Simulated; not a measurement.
# Hf2Si2Te2Cd, PBE: a self-consistent calculation at fixed positions

Program: an electronic-structure code (development build), plane waves with its own PAW datasets. The cell is a crystal's, with a point defect. It was generated, and needn't be a real material.

## Input

Lengths are in Å, energies in eV and positions fractional. Keys for the starting density, mixing and convergence are left out.

```yaml
crystal:
  lattice:
    - [3.836534, -0.003939, -0.000741]
    - [-0.003939, 3.832747, -0.00704]
    - [-0.001965, -0.018665, 10.175854]
  atoms:
    - { symbol: Hf, position: [0.992139, 0.503481, 0.220634] }
    - { symbol: Hf, position: [0.500204, 0.995844, 0.787348] }
    - { symbol: Si, position: [0.994686, 0.998201, 0.981468] }
    - { symbol: Si, position: [0.522872, 0.524246, 0.989268] }
    - { symbol: Te, position: [0.007483, 0.515592, 0.641919] }
    - { symbol: Te, position: [0.478885, 0.005852, 0.349177] }
    - { symbol: Cd, position: [0.384268, 0.480935, 0.487867] }
kpoints:
  mp_grid: { grid: [5, 5, 2], shift: [0.5, 0.0, 0.0] }
magnetization:
  spin_polarized: false
scf:
  occupations: { method: fermi_dirac }
  lower_state_search: "off"
hamiltonian:
  pseudopotentials: { kind: paw }
  xc: pbe
basis:
  ecutwfc: 420
```

## Result

- Free energy: -54925.5905 eV per cell, -7846.5129 eV per atom (its zero depends on the PAW datasets)
- Energy extrapolated to zero smearing: -54925.5309 eV per cell
- Valence electrons: 112
- k-points at the start of the run: 26
- Spin: not polarised

Electrons near each atom are the smooth valence density's integral over a sphere (radii in Å: Hf 1.40, Si 1.40, Te 1.40, Cd 1.40). The spheres may overlap, only waves up to 11 Å⁻¹ are summed, and the values aren't ionic charges.

| Atom | Electrons |
|---|---|
| Hf 1 | 23.85 |
| Hf 2 | 23.94 |
| Si 3 | 3.30 |
| Si 4 | 3.27 |
| Te 5 | 14.68 |
| Te 6 | 14.57 |
| Cd 7 | 19.72 |

Long-wave Fourier components of the smooth valence density, as its integral over the cell times exp(-iG·r), in electrons:

| h k l | d, Å | Re | Im |
|---|---|---|---|
| 0 0 1 | 10.176 | -19.8 | -1.56 |
| 0 0 2 | 5.088 | -25.2 | 5.21 |
| 1 0 0 | 3.837 | -11.4 | -10.9 |
| 0 1 0 | 3.833 | -15.2 | 0.11 |
| 0 1 -1 | 3.591 | 17.6 | -19.9 |
| 1 0 -1 | 3.590 | 10.2 | 31.1 |
| 1 0 1 | 3.589 | 8.92 | -8.08 |
| 0 1 1 | 3.582 | 14.8 | 23.5 |
| 0 0 3 | 3.392 | -14.2 | 0.80 |
| 0 1 -2 | 3.067 | -15.1 | -33.1 |
| 1 0 -2 | 3.064 | -12.2 | 25.1 |
| 1 0 2 | 3.063 | -7.33 | -43.1 |
| 0 1 2 | 3.056 | -12.3 | 28.5 |
| 1 -1 0 | 2.714 | -37.5 | 4.60 |

This state isn't known to be the ground state.
